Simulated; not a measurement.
# Mn2Cu, a composed functional: a self-consistent calculation at fixed positions

Program: an electronic-structure code (development build), plane waves with its own PAW datasets. The cell is a known structure type with other elements put in, at an estimated volume. It was generated, and needn't be a real material.

## Input

Lengths are in Å, energies in eV and positions fractional. Keys for the starting density, mixing and convergence are left out.

```yaml
crystal:
  lattice:
    - [0.0, 2.558248, 2.558248]
    - [2.558248, 0.0, 2.558248]
    - [2.558248, 2.558248, 0.0]
  atoms:
    - { symbol: Mn, position: [0.25, 0.25, 0.25] }
    - { symbol: Mn, position: [0.75, 0.75, 0.75] }
    - { symbol: Cu, position: [0.0, 0.0, 0.0] }
kpoints:
  mp_grid: { grid: [6, 6, 6], shift: [0.0, 0.0, 0.0] }
magnetization:
  spin_polarized: false
scf:
  occupations: { method: gaussian, width: 0.1998 }
  lower_state_search: "off"
hamiltonian:
  pseudopotentials: { kind: paw }
  xc: { exchange: pbe, correlation: vwn5 }
basis:
  ecutwfc: 420
```

## Result

- Free energy: -14504.0763 eV per cell, -4834.6921 eV per atom (its zero depends on the PAW datasets)
- Energy extrapolated to zero smearing: -14504.0092 eV per cell
- Valence electrons: 49
- k-points at the start of the run: 16
- Spin: not polarised

Electrons near each atom are the smooth valence density's integral over a sphere (radii in Å: Mn 1.40, Cu 1.40). The spheres may overlap, only waves up to 11 Å⁻¹ are summed, and the values aren't ionic charges.

| Atom | Electrons |
|---|---|
| Mn 1 | 15.32 |
| Mn 2 | 15.32 |
| Cu 3 | 20.10 |

Long-wave Fourier components of the smooth valence density, as its integral over the cell times exp(-iG·r), in electrons:

| h k l | d, Å | Re | Im |
|---|---|---|---|
| 0 1 0 | 2.954 | 14.5 | 0.00 |
| 1 0 0 | 2.954 | 14.5 | 0.00 |
| 1 1 1 | 2.954 | 14.5 | 0.00 |
| 0 0 1 | 2.954 | 14.5 | 0.00 |
| 0 1 1 | 2.558 | -5.31 | 0.00 |
| 1 0 1 | 2.558 | -5.31 | 0.00 |
| 1 1 0 | 2.558 | -5.31 | 0.00 |
| 0 1 -1 | 1.809 | 23.8 | 0.00 |
| 1 0 -1 | 1.809 | 23.8 | 0.00 |
| 1 1 2 | 1.809 | 23.8 | 0.00 |
| 1 2 1 | 1.809 | 23.8 | 0.00 |
| 1 -1 0 | 1.809 | 23.8 | 0.00 |
| 2 1 1 | 1.809 | 23.8 | 0.00 |
| 0 2 1 | 1.543 | 8.73 | 0.00 |

This state isn't known to be the ground state.
